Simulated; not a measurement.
# Ag3Bi3Se6, a composed functional: a self-consistent calculation at fixed positions

Program: an electronic-structure code (development build), plane waves with its own PAW datasets. The cell is a known structure type with other elements put in, at an estimated volume, with no exact symmetry. It was generated, and needn't be a real material.

## Input

Lengths are in Å, energies in eV and positions fractional. Keys for the starting density, mixing and convergence are left out.

```yaml
crystal:
  lattice:
    - [1.96542929, 3.54105234, 0.04289926]
    - [-2.15717142, 3.65175551, -0.06297109]
    - [0.49579501, -0.05426781, 20.54267687]
  atoms:
    - { symbol: Ag, position: [0.96016, 0.987629, 0.99922] }
    - { symbol: Ag, position: [0.345057, 0.299063, 0.667433] }
    - { symbol: Ag, position: [0.750419, 0.634566, 0.332163] }
    - { symbol: Bi, position: [0.03181, 0.008577, 0.501159] }
    - { symbol: Bi, position: [0.335121, 0.357763, 0.169178] }
    - { symbol: Bi, position: [0.656282, 0.664772, 0.83861] }
    - { symbol: Se, position: [0.980179, 0.004158, 0.257659] }
    - { symbol: Se, position: [0.976404, 0.016078, 0.749598] }
    - { symbol: Se, position: [0.350197, 0.30428, 0.920235] }
    - { symbol: Se, position: [0.677343, 0.637682, 0.071138] }
    - { symbol: Se, position: [0.312254, 0.342771, 0.402322] }
    - { symbol: Se, position: [0.617882, 0.686646, 0.595758] }
kpoints:
  mp_grid: { grid: [5, 5, 1], shift: [0.0, 0.5, 0.5] }
magnetization:
  spin_polarized: false
scf:
  occupations: { method: fermi_dirac, width: 0.0104 }
  lower_state_search: "off"
hamiltonian:
  pseudopotentials: { kind: paw }
  xc: { exchange: r2scan, correlation: pbe }
basis:
  ecutwfc: 500
```

## Result

- Free energy: -92907.3166 eV per cell, -7742.2764 eV per atom (its zero depends on the PAW datasets)
- Energy extrapolated to zero smearing: -92907.3166 eV per cell
- Valence electrons: 198
- k-points at the start of the run: 13
- Spin: not polarised

Electrons near each atom are the smooth valence density's integral over a sphere (radii in Å: Ag 1.40, Bi 1.40, Se 1.40). The spheres may overlap, only waves up to 11 Å⁻¹ are summed, and the values aren't ionic charges.

| Atom | Electrons |
|---|---|
| Ag 1 | 17.93 |
| Ag 2 | 17.92 |
| Ag 3 | 18.03 |
| Bi 4 | 12.53 |
| Bi 5 | 12.55 |
| Bi 6 | 12.58 |
| Se 7 | 15.03 |
| Se 8 | 15.00 |
| Se 9 | 15.06 |
| Se 10 | 14.98 |
| Se 11 | 15.02 |
| Se 12 | 15.00 |

Long-wave Fourier components of the smooth valence density, as the integral over the cell of the density times exp(-iG·r), in electrons:

| h k l | d, Å | Re | Im |
|---|---|---|---|
| 0 0 1 | 20.523 | 1.79 | 0.44 |
| 0 0 2 | 10.261 | -2.03 | 3.09 |
| 0 0 3 | 6.841 | 27.7 | 2.79 |
| 0 0 4 | 5.131 | -2.31 | -2.91 |
| 0 0 5 | 4.105 | 2.49 | -1.88 |
| 0 1 0 | 3.655 | 0.08 | -4.31 |
| 0 1 -1 | 3.628 | -1.72 | -7.13 |
| 1 1 0 | 3.592 | -2.64 | 3.63 |
| 0 1 1 | 3.571 | 10.6 | 9.27 |
| 1 1 -1 | 3.541 | 8.35 | 3.86 |
| 1 1 1 | 3.537 | 8.26 | 7.31 |
| 0 1 -2 | 3.494 | -2.77 | 5.77 |
| 1 0 0 | 3.491 | 2.97 | 5.16 |
| 1 0 1 | 3.465 | 10.2 | -2.73 |

This state isn't known to be the ground state.
